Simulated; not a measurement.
# K2Sb2Al2O7, PBE: a self-consistent calculation at fixed positions

Program: an electronic-structure code (development build), plane waves with its own PAW datasets. The cell is a slab in vacuum. It was generated, and needn't be a real material.

## Input

Lengths are in Å, energies in eV and positions fractional. Keys for the starting density, mixing and convergence are left out.

```yaml
crystal:
  lattice:
    - [9.537513, 0.0, 0.0]
    - [1.561427, -5.227644, 0.0]
    - [0.0, 0.0, 14.555647]
  atoms:
    - { symbol: K, position: [0.435467, 0.455624, 0.158905] }
    - { symbol: K, position: [0.208936, 0.064016, 0.207276] }
    - { symbol: Sb, position: [0.118589, 0.608371, 0.046324] }
    - { symbol: Sb, position: [0.794557, 0.267988, 0.052991] }
    - { symbol: Al, position: [0.975802, 0.667661, 0.239615] }
    - { symbol: Al, position: [0.663596, 0.831625, 0.125499] }
    - { symbol: O, position: [0.251731, 0.797943, 0.037231] }
    - { symbol: O, position: [0.249849, 0.311165, 0.034515] }
    - { symbol: O, position: [0.13413, 0.620912, 0.173184] }
    - { symbol: O, position: [0.646712, 0.105533, 0.053796] }
    - { symbol: O, position: [0.515282, 0.914143, 0.203263] }
    - { symbol: O, position: [0.650855, 0.597592, 0.055121] }
    - { symbol: O, position: [0.813731, 0.759034, 0.185603] }
kpoints:
  mp_grid: { grid: [2, 4, 1], shift: [0.5, 0.5, 0.0] }
magnetization:
  spin_polarized: false
scf:
  occupations: { method: fermi_dirac }
  lower_state_search: "off"
hamiltonian:
  pseudopotentials: { kind: paw }
  xc: pbe
basis:
  ecutwfc: 420
```

## Result

- Free energy: -21089.1434 eV per cell, -1622.2418 eV per atom (its zero depends on the PAW datasets)
- Energy extrapolated to zero smearing: -21088.9862 eV per cell
- Valence electrons: 96
- k-points at the start of the run: 4
- Spin: not polarised

Electrons near each atom are the smooth valence density's integral over a sphere (radii in Å: K 1.40, Sb 1.40, Al 1.40, O 0.95). The spheres may overlap, only waves up to 11 Å⁻¹ are summed, and the values aren't ionic charges.

| Atom | Electrons |
|---|---|
| K 1 | 7.86 |
| K 2 | 7.84 |
| Sb 3 | 14.36 |
| Sb 4 | 13.42 |
| Al 5 | 3.30 |
| Al 6 | 5.15 |
| O 7 | 5.58 |
| O 8 | 5.69 |
| O 9 | 5.84 |
| O 10 | 5.76 |
| O 11 | 5.58 |
| O 12 | 5.80 |
| O 13 | 5.86 |

Long-wave Fourier components of the smooth valence density, as its integral over the cell times exp(-iG·r), in electrons:

| h k l | d, Å | Re | Im |
|---|---|---|---|
| 0 0 1 | 14.556 | 66.6 | -52.3 |
| 1 0 0 | 9.139 | 2.59 | -5.75 |
| 1 0 1 | 7.740 | -1.31 | -0.23 |
| 1 0 -1 | 7.740 | 7.65 | -2.83 |
| 0 0 2 | 7.278 | 16.8 | -53.7 |
| 1 0 2 | 5.693 | 5.11 | 5.68 |
| 1 0 -2 | 5.693 | 6.32 | 2.96 |
| 1 1 0 | 5.228 | 1.22 | 11.9 |
| 0 1 0 | 5.228 | -10.3 | 6.23 |
| 1 1 1 | 4.920 | 11.9 | 15.2 |
| 1 1 -1 | 4.920 | 2.00 | 6.05 |
| 0 1 1 | 4.920 | -4.57 | 1.62 |
| 0 1 -1 | 4.920 | -19.9 | -1.43 |
| 0 0 3 | 4.852 | 0.17 | -24.7 |

This state isn't known to be the ground state.
